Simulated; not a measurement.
# Os2O12Ge2Se2Ir, a composed functional: a self-consistent calculation at fixed positions

Program: an electronic-structure code (development build), plane waves with its own PAW datasets. The cell is a crystal's, with a point defect. It was generated, and needn't be a real material.

## Input

Lengths are in Å, energies in eV and positions fractional. Keys for the starting density, mixing and convergence are left out.

```yaml
crystal:
  lattice:
    - [7.305815, 4.323082, -0.062763]
    - [-2.35579, 4.185416, 0.036207]
    - [-0.052789, 0.014122, 5.236261]
  atoms:
    - { symbol: Os, position: [0.004091, 0.977452, 0.029838] }
    - { symbol: Os, position: [0.497879, 0.474408, 0.007419] }
    - { symbol: O, position: [0.193103, 0.830988, 0.313112] }
    - { symbol: O, position: [0.692068, 0.274745, 0.293656] }
    - { symbol: O, position: [0.490397, 0.871105, 0.32982] }
    - { symbol: O, position: [0.001566, 0.40126, 0.324233] }
    - { symbol: O, position: [0.319611, 0.317014, 0.311104] }
    - { symbol: O, position: [0.82509, 0.813724, 0.324105] }
    - { symbol: O, position: [0.488547, 0.123723, 0.687045] }
    - { symbol: O, position: [0.985115, 0.653708, 0.739316] }
    - { symbol: O, position: [0.310745, 0.686502, 0.650023] }
    - { symbol: O, position: [0.804856, 0.205327, 0.670874] }
    - { symbol: O, position: [0.187398, 0.161172, 0.695389] }
    - { symbol: O, position: [0.682015, 0.696931, 0.690348] }
    - { symbol: Ge, position: [0.321868, 0.023634, 0.531351] }
    - { symbol: Ge, position: [0.813428, 0.517448, 0.501408] }
    - { symbol: Se, position: [0.151693, 0.50368, 0.497825] }
    - { symbol: Se, position: [0.673883, 0.99133, 0.483428] }
    - { symbol: Ir, position: [0.15885, 0.474125, 0.994271] }
kpoints:
  mp_grid: { grid: [2, 4, 4], shift: [0.5, 0.5, 0.0] }
magnetization:
  spin_polarized: false
scf:
  occupations: { method: fermi_dirac }
  lower_state_search: "off"
hamiltonian:
  pseudopotentials: { kind: paw }
  xc: { exchange: { b88: 0.38, rpw86: 0.62 }, correlation: pbe }
basis:
  ecutwfc: 420
```

## Result

- Free energy: -61337.0065 eV per cell, -3228.2635 eV per atom (its zero depends on the PAW datasets)
- Energy extrapolated to zero smearing: -61336.8096 eV per cell
- Valence electrons: 181
- k-points at the start of the run: 16
- Spin: not polarised

Electrons near each atom are the smooth valence density's integral over a sphere (radii in Å: Os 1.40, O 0.95, Ge 1.40, Se 1.40, Ir 1.40). The spheres may overlap, only waves up to 11 Å⁻¹ are summed, and the values aren't ionic charges.

| Atom | Electrons |
|---|---|
| Os 1 | 14.37 |
| Os 2 | 14.13 |
| O 3 | 5.79 |
| O 4 | 5.86 |
| O 5 | 5.71 |
| O 6 | 5.93 |
| O 7 | 5.76 |
| O 8 | 5.93 |
| O 9 | 5.78 |
| O 10 | 5.69 |
| O 11 | 5.88 |
| O 12 | 5.83 |
| O 13 | 5.99 |
| O 14 | 5.86 |
| Ge 15 | 16.66 |
| Ge 16 | 15.63 |
| Se 17 | 17.25 |
| Se 18 | 17.63 |
| Ir 19 | 15.98 |

Long-wave Fourier components of the smooth valence density, as its integral over the cell times exp(-iG·r), in electrons:

| h k l | d, Å | Re | Im |
|---|---|---|---|
| 1 0 0 | 8.486 | 9.30 | -12.9 |
| 0 0 1 | 5.235 | -36.1 | -1.50 |
| 0 1 0 | 4.801 | -11.0 | -0.69 |
| 1 0 -1 | 4.486 | 5.10 | -10.1 |
| 1 0 1 | 4.426 | 10.0 | -13.3 |
| 2 0 0 | 4.243 | -16.2 | -14.5 |
| 1 1 0 | 4.218 | -18.2 | 15.6 |
| 1 -1 0 | 4.140 | -10.3 | 5.73 |
| 0 1 1 | 3.566 | -12.8 | -4.05 |
| 0 1 -1 | 3.512 | -12.1 | -2.67 |
| 2 0 -1 | 3.321 | 43.9 | -5.22 |
| 1 1 1 | 3.294 | 40.0 | 5.71 |
| 1 -1 -1 | 3.280 | 31.0 | 4.79 |
| 1 1 -1 | 3.276 | 31.0 | 14.0 |

This state isn't known to be the ground state.
